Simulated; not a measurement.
# DyS2Cs, a composed functional: a self-consistent calculation at fixed positions

Program: an electronic-structure code (development build), plane waves with its own PAW datasets. The cell is a known structure type with other elements put in, then strained and with its atoms displaced. It was generated, and needn't be a real material.

## Input

Lengths are in Å, energies in eV and positions fractional. Keys for the starting density, mixing and convergence are left out.

```yaml
crystal:
  lattice:
    - [1.947185, 3.543686, 0.039294]
    - [-1.98732, 3.566858, 0.003303]
    - [0.081002, -2.323973, 7.626671]
  atoms:
    - { symbol: Dy, position: [0.583822, 0.495929, 0.494374] }
    - { symbol: S, position: [0.25921, 0.232618, 0.706586] }
    - { symbol: S, position: [0.778517, 0.678871, 0.275099] }
    - { symbol: Cs, position: [0.984914, 0.96825, 0.955577] }
kpoints:
  mp_grid: { grid: [5, 5, 3], shift: [0.5, 0.0, 0.0] }
magnetization:
  spin_polarized: false
scf:
  occupations: { method: gaussian, width: 0.0204 }
  lower_state_search: standard
hamiltonian:
  pseudopotentials: { kind: paw }
  xc: { exchange: r2scan, correlation: pbe }
basis:
  ecutwfc: 500
```

## Result

- Free energy: -18115.9253 eV per cell, -4528.9813 eV per atom (its zero depends on the PAW datasets)
- Energy extrapolated to zero smearing: -18115.9197 eV per cell
- Valence electrons: 41
- k-points at the start of the run: 38
- Spin: not polarised

Electrons near each atom are the smooth valence density's integral over a sphere (radii in Å: Dy 1.40, S 1.32, Cs 1.40). The spheres may overlap, only waves up to 11 Å⁻¹ are summed, and the values aren't ionic charges.

| Atom | Electrons |
|---|---|
| Dy 1 | 17.73 |
| S 2 | 5.50 |
| S 3 | 5.41 |
| Cs 4 | 6.80 |

Long-wave Fourier components of the smooth valence density, as the integral over the cell of the density times exp(-iG·r), in electrons:

| h k l | d, Å | Re | Im |
|---|---|---|---|
| 0 0 1 | 7.639 | -13.4 | 1.22 |
| 0 0 2 | 3.820 | 11.4 | 2.56 |
| 1 1 -1 | 3.506 | -5.70 | 7.40 |
| 0 1 0 | 3.416 | -11.0 | 0.08 |
| 1 1 0 | 3.407 | 9.06 | -6.54 |
| 1 0 0 | 3.398 | -7.58 | 7.12 |
| 0 1 -1 | 3.321 | 11.3 | -1.72 |
| 1 0 -1 | 3.262 | 8.66 | -6.68 |
| 1 1 -2 | 3.004 | 18.1 | -7.33 |
| 1 0 1 | 2.968 | 18.9 | -5.12 |
| 0 1 1 | 2.948 | 20.0 | 3.82 |
| 1 1 1 | 2.826 | -7.98 | 6.96 |
| 0 1 -2 | 2.775 | -6.89 | 0.15 |
| 1 0 -2 | 2.716 | -5.91 | 5.19 |

This state isn't known to be the ground state. Spin polarisation was switched off, and a magnetic state may lie much lower.
